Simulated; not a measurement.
# O2Sm2S, PBE +U with spin-orbit coupling: a self-consistent calculation at fixed positions

Program: an electronic-structure code (development build), plane waves with its own PAW datasets. The cell matches entry 1525825 of the Crystallography Open Database, at 0.999 times its volume per atom.

## Input

Lengths are in Å, energies in eV and positions fractional. Keys for the starting density, mixing and convergence are left out.

```yaml
crystal:
  lattice:
    - [1.942746, 3.364934, 0.0]
    - [-1.942746, 3.364934, 0.0]
    - [0.0, 0.0, 6.706397]
  atoms:
    - { symbol: O, position: [0.6667, 0.6666, 0.627] }
    - { symbol: O, position: [0.3333, 0.3334, 0.373] }
    - { symbol: Sm, position: [0.6667, 0.6666, 0.2803], spin: 5, spin_axis: [0.55231, -0.36878, 0.74763] }
    - { symbol: Sm, position: [0.3333, 0.3334, 0.7197], spin: 5, spin_axis: [-0.85452, -0.41028, -0.31854] }
    - { symbol: S, position: [0.0, 0.0, 0.0] }
kpoints:
  mp_grid: { grid: [5, 5, 3], shift: [0.0, 0.0, 0.0] }
magnetization:
  noncollinear: true
  spin_orbit: true
scf:
  occupations: { method: fermi_dirac }
hamiltonian:
  pseudopotentials: { kind: paw_fr }
  xc: pbe
  hubbard:
    projectors: all-electron-ortho-atomic
    sites: [{ species: Sm, l: f, u_eff: 5.48 }]
basis:
  ecutwfc: 420
```

## Result

- Free energy: -18550.8105 eV per cell, -3710.1621 eV per atom (its zero depends on the PAW datasets)
- Energy extrapolated to zero smearing: -18550.8105 eV per cell
- Valence electrons: 50
- k-points at the start of the run: 75
- Spin: spinor wavefunctions
- Total spin moment of the cell: about (0.0, 0.0, 0.0) μB

Electrons near each atom are the smooth valence density's integral over a sphere (radii in Å: O 0.95, Sm 1.40, S 1.32). The spheres may overlap, only waves up to 11 Å⁻¹ are summed, and the values aren't ionic charges. The spin moments are the program's own, under a smooth weight round each atom that overlaps its neighbours', so an atom can show some of a neighbour's spin and they needn't add up to the total.

| Atom | Electrons | Spin moment (x, y, z), μB |
|---|---|---|
| O 1 | 5.71 | -0.03, -0.02, -0.04 |
| O 2 | 5.71 | 0.03, 0.01, 0.04 |
| Sm 3 | 13.66 | 2.51, 1.42, 3.73 |
| Sm 4 | 13.66 | -2.51, -1.46, -3.71 |
| S 5 | 5.45 | 0.00, 0.00, 0.00 |

Eigenvalues of the Hubbard occupation matrices (spin and orbital together):

- Sm 3 4f: 0.01 0.01 0.01 0.01 0.01 0.01 0.02 0.02 0.04 1.00 1.00 1.00 1.00 1.00
- Sm 4 4f: 0.01 0.01 0.01 0.01 0.01 0.01 0.02 0.02 0.04 1.00 1.00 1.00 1.00 1.00

Long-wave Fourier components of the smooth valence density, as its integral over the cell times exp(-iG·r), in electrons:

| h k l | d, Å | Re | Im |
|---|---|---|---|
| 0 0 1 | 6.706 | -7.97 | 0.00 |
| 0 1 0 | 3.365 | -11.3 | 0.00 |
| 1 0 0 | 3.365 | -11.3 | 0.00 |
| 1 1 0 | 3.365 | -11.3 | 0.00 |
| 0 0 2 | 3.353 | -14.7 | 0.00 |
| 0 1 1 | 3.008 | 16.6 | 0.00 |
| 0 1 -1 | 3.008 | -1.38 | 0.00 |
| 1 0 1 | 3.008 | 16.6 | 0.00 |
| 1 0 -1 | 3.008 | -1.39 | 0.00 |
| 1 1 1 | 3.008 | -1.39 | 0.00 |
| 1 1 -1 | 3.008 | 16.6 | 0.00 |
| 0 1 2 | 2.375 | 10.0 | 0.00 |
| 0 1 -2 | 2.375 | 5.54 | 0.00 |
| 1 0 2 | 2.375 | 10.0 | 0.00 |

This state isn't known to be the ground state. An open f shell has many self-consistent states, and a run often ends in a higher one.
